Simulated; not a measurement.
# Pd10Hf6, r2SCAN: a self-consistent calculation at fixed positions

Program: an electronic-structure code (development build), plane waves with its own PAW datasets. The cell is a known structure type with other elements put in, at an estimated volume. It was generated, and needn't be a real material.

## Input

Lengths are in Å, energies in eV and positions fractional. Keys for the starting density, mixing and convergence are left out.

```yaml
crystal:
  lattice:
    - [5.596726, 0.0, 0.0]
    - [0.0, 10.762164, 0.0]
    - [0.0, 0.0, 4.26274]
  atoms:
    - { symbol: Pd, position: [0.303, 0.383, 0.5] }
    - { symbol: Pd, position: [0.697, 0.617, 0.5] }
    - { symbol: Pd, position: [0.803, 0.117, 0.5] }
    - { symbol: Pd, position: [0.197, 0.883, 0.5] }
    - { symbol: Hf, position: [0.0, 0.0, 0.0] }
    - { symbol: Hf, position: [0.5, 0.5, 0.0] }
    - { symbol: Hf, position: [0.353, 0.132, 0.5] }
    - { symbol: Hf, position: [0.647, 0.868, 0.5] }
    - { symbol: Hf, position: [0.853, 0.368, 0.5] }
    - { symbol: Hf, position: [0.147, 0.632, 0.5] }
    - { symbol: Pd, position: [0.0, 0.5, 0.0] }
    - { symbol: Pd, position: [0.5, 0.0, 0.0] }
    - { symbol: Pd, position: [0.119, 0.229, 0.0] }
    - { symbol: Pd, position: [0.881, 0.771, 0.0] }
    - { symbol: Pd, position: [0.619, 0.271, 0.0] }
    - { symbol: Pd, position: [0.381, 0.729, 0.0] }
kpoints:
  mp_grid: { grid: [3, 2, 4], shift: [0.0, 0.5, 0.0] }
magnetization:
  spin_polarized: false
scf:
  occupations: { method: fermi_dirac, width: 0.0106 }
  lower_state_search: "off"
hamiltonian:
  pseudopotentials: { kind: paw }
  xc: r2scan
basis:
  ecutwfc: 500
```

## Result

- Free energy: -164265.0203 eV per cell, -10266.5638 eV per atom (its zero depends on the PAW datasets)
- Energy extrapolated to zero smearing: -164265.0155 eV per cell
- Valence electrons: 336
- k-points at the start of the run: 6
- Spin: not polarised

Electrons near each atom are the smooth valence density's integral over a sphere (radii in Å: Pd 1.40, Hf 1.40). The spheres may overlap, only waves up to 11 Å⁻¹ are summed, and the values aren't ionic charges.

| Atom | Electrons |
|---|---|
| Pd 1 | 17.66 |
| Pd 2 | 17.66 |
| Pd 3 | 17.66 |
| Pd 4 | 17.66 |
| Hf 5 | 24.24 |
| Hf 6 | 24.24 |
| Hf 7 | 24.13 |
| Hf 8 | 24.13 |
| Hf 9 | 24.13 |
| Hf 10 | 24.13 |
| Pd 11 | 17.64 |
| Pd 12 | 17.64 |
| Pd 13 | 17.56 |
| Pd 14 | 17.56 |
| Pd 15 | 17.56 |
| Pd 16 | 17.56 |

Long-wave Fourier components of the smooth valence density, as its integral over the cell times exp(-iG·r), in electrons:

| h k l | d, Å | Re | Im |
|---|---|---|---|
| 0 2 0 | 5.381 | 14.4 | 0.00 |
| 1 1 0 | 4.965 | -1.54 | 0.00 |
| 1 -1 0 | 4.965 | -1.54 | 0.00 |
| 0 0 1 | 4.263 | -12.8 | 0.00 |
| 1 2 0 | 3.879 | -21.6 | 0.00 |
| 1 -2 0 | 3.879 | 21.6 | 0.00 |
| 0 2 1 | 3.341 | 15.0 | 0.00 |
| 0 2 -1 | 3.341 | 15.0 | 0.00 |
| 1 1 1 | 3.234 | 34.2 | 0.00 |
| 1 1 -1 | 3.234 | 34.2 | 0.00 |
| 1 -1 1 | 3.234 | 34.2 | 0.00 |
| 1 -1 -1 | 3.234 | 34.2 | 0.00 |
| 1 3 0 | 3.020 | 22.4 | 0.00 |
| 1 -3 0 | 3.020 | 22.4 | 0.00 |

This state isn't known to be the ground state.
